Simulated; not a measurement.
# O6Cr2, r2SCAN: a self-consistent calculation at fixed positions

Program: an electronic-structure code (development build), plane waves with its own PAW datasets. The cell is strained, with displaced atoms. It was generated, and needn't be a real material.

## Input

Lengths are in Å, energies in eV and positions fractional. Keys for the starting density, mixing and convergence are left out.

```yaml
crystal:
  lattice:
    - [2.40048594, 4.25526412, -0.02318644]
    - [2.36897046, -4.23762621, 0.03777272]
    - [-0.01749196, 0.04091252, -5.84664271]
  atoms:
    - { symbol: O, position: [0.1382797, 0.45614877, 0.74777338] }
    - { symbol: O, position: [0.46011124, 0.14497404, 0.24690952] }
    - { symbol: Cr, position: [0.90363036, 0.10074433, 0.74989609] }
    - { symbol: Cr, position: [0.10334026, 0.90069174, 0.24909643] }
    - { symbol: O, position: [0.88763078, 0.88457575, 0.00131911] }
    - { symbol: O, position: [0.88190424, 0.88598003, 0.49880061] }
    - { symbol: O, position: [0.65944908, 0.21249872, 0.75121653] }
    - { symbol: O, position: [0.20708584, 0.66101865, 0.25184485] }
kpoints:
  mp_grid: { grid: [4, 4, 3], shift: [0.0, 0.5, 0.5] }
magnetization:
  spin_polarized: false
scf:
  occupations: { method: fermi_dirac, width: 0.12 }
  lower_state_search: "off"
hamiltonian:
  pseudopotentials: { kind: paw }
  xc: r2scan
basis:
  ecutwfc: 500
```

## Result

- Free energy: -10171.0366 eV per cell, -1271.3796 eV per atom (its zero depends on the PAW datasets)
- Energy extrapolated to zero smearing: -10171.0361 eV per cell
- Valence electrons: 64
- k-points at the start of the run: 24
- Spin: not polarised

Electrons near each atom are the smooth valence density's integral over a sphere (radii in Å: O 0.95, Cr 1.40). The spheres may overlap, only waves up to 11 Å⁻¹ are summed, and the values aren't ionic charges.

| Atom | Electrons |
|---|---|
| O 1 | 5.83 |
| O 2 | 5.80 |
| Cr 3 | 17.00 |
| Cr 4 | 17.16 |
| O 5 | 5.73 |
| O 6 | 5.75 |
| O 7 | 5.74 |
| O 8 | 5.84 |

Long-wave Fourier components of the smooth valence density, as the integral over the cell of the density times exp(-iG·r), in electrons:

| h k l | d, Å | Re | Im |
|---|---|---|---|
| 0 0 1 | 5.846 | 0.07 | -0.08 |
| 1 -1 0 | 4.246 | 3.10 | -0.35 |
| 1 0 0 | 4.172 | 22.1 | 0.69 |
| 0 1 0 | 4.145 | 21.8 | 0.65 |
| 1 -1 1 | 3.459 | -24.6 | -0.23 |
| 1 -1 -1 | 3.413 | 24.5 | -0.68 |
| 0 1 -1 | 3.401 | -17.6 | 3.90 |
| 1 0 1 | 3.398 | -17.6 | 3.98 |
| 1 0 -1 | 3.393 | 17.6 | -4.10 |
| 0 1 1 | 3.362 | 17.8 | -4.01 |
| 0 0 2 | 2.923 | -26.5 | -0.25 |
| 2 -1 0 | 2.442 | 5.83 | 13.7 |
| 1 -2 0 | 2.426 | 6.12 | -13.0 |
| 1 -1 2 | 2.424 | 12.9 | 0.21 |

This state isn't known to be the ground state. Spin polarisation was switched off, and a magnetic state may lie much lower.
